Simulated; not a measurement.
# Y2Au6, HSE06: a self-consistent calculation at fixed positions

Program: an electronic-structure code (development build), plane waves with its own PAW datasets. The cell is a known structure type with other elements put in, at an estimated volume. It was generated, and needn't be a real material.

## Input

Lengths are in Å, energies in eV and positions fractional. Keys for the starting density, mixing and convergence are left out.

```yaml
crystal:
  lattice:
    - [2.999676, 5.195589, 0.0]
    - [-2.999676, 5.195589, 0.0]
    - [0.0, 0.0, 4.466724]
  atoms:
    - { symbol: "Y", position: [0.3333, 0.3334, 0.25] }
    - { symbol: "Y", position: [0.6666, 0.6667, 0.75] }
    - { symbol: Au, position: [0.833, 0.833, 0.25] }
    - { symbol: Au, position: [0.167, 0.666, 0.75] }
    - { symbol: Au, position: [0.334, 0.833, 0.25] }
    - { symbol: Au, position: [0.167, 0.167, 0.75] }
    - { symbol: Au, position: [0.833, 0.334, 0.25] }
    - { symbol: Au, position: [0.666, 0.167, 0.75] }
kpoints:
  mp_grid: { grid: [2, 2, 3], shift: [0, 0, 0] }
magnetization:
  spin_polarized: false
scf:
  occupations: { method: fermi_dirac }
hamiltonian:
  pseudopotentials: { kind: paw }
  xc: hse06
basis:
  ecutwfc: 420
```

## Result

The hybrid ran on the mesh above. Its free energy and density were then corrected to a 4×4×4 mesh, by adding the change that a PBE run showed between the two meshes.

- Free energy: -86619.6529 eV per cell, -10827.4566 eV per atom (its zero depends on the PAW datasets)
- Valence electrons: 136
- k-points at the start of the run: 6
- Spin: not polarised

Electrons near each atom are the smooth valence density's integral over a sphere (radii in Å: Y 1.40, Au 1.40). The spheres may overlap, only waves up to 11 Å⁻¹ are summed, and the values aren't ionic charges.

| Atom | Electrons |
|---|---|
| Y 1 | 9.07 |
| Y 2 | 9.07 |
| Au 3 | 18.08 |
| Au 4 | 18.08 |
| Au 5 | 18.08 |
| Au 6 | 18.08 |
| Au 7 | 18.08 |
| Au 8 | 18.08 |

Long-wave Fourier components of the smooth valence density, as the integral over the cell of the density times exp(-iG·r), in electrons:

| h k l | d, Å | Re | Im |
|---|---|---|---|
| 0 1 0 | 5.196 | 7.51 | 0.00 |
| 1 0 0 | 5.196 | 7.51 | 0.00 |
| 1 1 0 | 5.196 | 7.51 | 0.00 |
| 0 1 1 | 3.387 | 12.3 | 0.00 |
| 0 1 -1 | 3.387 | -12.3 | 0.00 |
| 1 0 1 | 3.387 | 12.3 | 0.00 |
| 1 0 -1 | 3.387 | -12.3 | 0.00 |
| 1 1 1 | 3.387 | -12.3 | 0.00 |
| 1 1 -1 | 3.387 | 12.3 | 0.00 |
| 1 -1 0 | 3.000 | -13.0 | 0.01 |
| 1 2 0 | 3.000 | -13.0 | 0.00 |
| 2 1 0 | 3.000 | -13.0 | 0.00 |
| 0 2 0 | 2.598 | -34.8 | 0.00 |
| 2 0 0 | 2.598 | -34.8 | 0.00 |

This state isn't known to be the ground state.
